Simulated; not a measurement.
# Rh4Sr2, PBE: a self-consistent calculation at fixed positions

Program: an electronic-structure code (development build), plane waves with its own PAW datasets. The cell is a known structure type with other elements put in, at an estimated volume. It was generated, and needn't be a real material.

## Input

Lengths are in Å, energies in eV and positions fractional. Keys for the starting density, mixing and convergence are left out.

```yaml
crystal:
  lattice:
    - [0.0, 3.791834, 3.791834]
    - [3.791834, 0.0, 3.791834]
    - [3.791834, 3.791834, 0.0]
  atoms:
    - { symbol: Rh, position: [0.625, 0.625, 0.625] }
    - { symbol: Rh, position: [0.125, 0.625, 0.625] }
    - { symbol: Rh, position: [0.625, 0.625, 0.125] }
    - { symbol: Rh, position: [0.625, 0.125, 0.625] }
    - { symbol: Sr, position: [0.0, 0.0, 0.0] }
    - { symbol: Sr, position: [0.25, 0.25, 0.25] }
kpoints:
  mp_grid: { grid: [4, 4, 4], shift: [0.0, 0.0, 0.0] }
magnetization:
  spin_polarized: false
scf:
  occupations: { method: fermi_dirac }
  lower_state_search: "off"
hamiltonian:
  pseudopotentials: { kind: paw }
  xc: pbe
basis:
  ecutwfc: 420
```

## Result

- Free energy: -32701.2168 eV per cell, -5450.2028 eV per atom (its zero depends on the PAW datasets)
- Energy extrapolated to zero smearing: -32701.1085 eV per cell
- Valence electrons: 88
- k-points at the start of the run: 8
- Spin: not polarised

Electrons near each atom are the smooth valence density's integral over a sphere (radii in Å: Rh 1.40, Sr 1.40). The spheres may overlap, only waves up to 11 Å⁻¹ are summed, and the values aren't ionic charges.

| Atom | Electrons |
|---|---|
| Rh 1 | 16.34 |
| Rh 2 | 16.34 |
| Rh 3 | 16.34 |
| Rh 4 | 16.34 |
| Sr 5 | 8.26 |
| Sr 6 | 8.26 |

Long-wave Fourier components of the smooth valence density, as its integral over the cell times exp(-iG·r), in electrons:

| h k l | d, Å | Re | Im |
|---|---|---|---|
| 0 1 0 | 4.378 | -12.5 | 12.5 |
| 1 0 0 | 4.378 | -12.5 | 12.5 |
| 1 1 1 | 4.378 | -12.5 | -12.5 |
| 0 0 1 | 4.378 | -12.5 | 12.5 |
| 0 1 -1 | 2.681 | 7.82 | 0.00 |
| 1 0 -1 | 2.681 | 7.82 | 0.00 |
| 1 2 1 | 2.681 | 7.82 | 0.00 |
| 1 -1 0 | 2.681 | 7.82 | 0.00 |
| 2 1 1 | 2.681 | 7.82 | 0.00 |
| 1 1 2 | 2.681 | 7.82 | 0.00 |
| 0 2 1 | 2.287 | 14.5 | 14.5 |
| 2 0 1 | 2.287 | 14.5 | 14.5 |
| 1 1 -1 | 2.287 | 14.5 | -14.5 |
| 1 2 0 | 2.287 | 14.5 | 14.5 |

This state isn't known to be the ground state.
